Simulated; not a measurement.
# AlI, r2SCAN with spin-orbit coupling: a self-consistent calculation at fixed positions

Program: an electronic-structure code (development build), plane waves with its own PAW datasets. The cell is a known structure type with other elements put in, at an estimated volume. It was generated, and needn't be a real material.

## Input

Lengths are in Å, energies in eV and positions fractional. Keys for the starting density, mixing and convergence are left out.

```yaml
crystal:
  lattice:
    - [3.785039, 0.0, 0.0]
    - [0.0, 3.785039, 0.0]
    - [0.0, 0.0, 3.785039]
  atoms:
    - { symbol: Al, position: [0.0, 0.0, 0.0] }
    - { symbol: I, position: [0.5, 0.5, 0.5] }
kpoints:
  mp_grid: { grid: [5, 5, 5], shift: [0.5, 0.5, 0.5] }
magnetization:
  noncollinear: true
  spin_orbit: true
scf:
  occupations: { method: fermi_dirac, width: 0.0787 }
hamiltonian:
  pseudopotentials: { kind: paw_fr }
  xc: r2scan
basis:
  ecutwfc: 500
```

## Result

- Free energy: -8055.6708 eV per cell, -4027.8354 eV per atom (its zero depends on the PAW datasets)
- Energy extrapolated to zero smearing: -8055.6616 eV per cell
- Valence electrons: 20
- k-points at the start of the run: 10
- Spin: spinor wavefunctions, with every site's spin moment under 0.01 μB

Electrons near each atom are the smooth valence density's integral over a sphere (radii in Å: Al 1.40, I 1.40). The spheres may overlap, only waves up to 11 Å⁻¹ are summed, and the values aren't ionic charges.

| Atom | Electrons |
|---|---|
| Al 1 | 1.65 |
| I 2 | 15.12 |

Long-wave Fourier components of the smooth valence density, as the integral over the cell of the density times exp(-iG·r), in electrons:

| h k l | d, Å | Re | Im |
|---|---|---|---|
| 0 0 1 | 3.785 | -11.1 | 0.00 |
| 0 1 0 | 3.785 | -11.1 | 0.00 |
| 1 0 0 | 3.785 | -11.1 | 0.00 |
| 0 1 1 | 2.676 | 9.34 | 0.00 |
| 0 1 -1 | 2.676 | 9.34 | 0.00 |
| 1 0 1 | 2.676 | 9.34 | 0.00 |
| 1 0 -1 | 2.676 | 9.34 | 0.00 |
| 1 1 0 | 2.676 | 9.34 | 0.00 |
| 1 -1 0 | 2.676 | 9.34 | 0.00 |
| 1 1 1 | 2.185 | -7.22 | 0.00 |
| 1 1 -1 | 2.185 | -7.22 | 0.00 |
| 1 -1 1 | 2.185 | -7.22 | 0.00 |
| 1 -1 -1 | 2.185 | -7.22 | 0.00 |
| 0 0 2 | 1.893 | 5.83 | 0.00 |

This state isn't known to be the ground state.
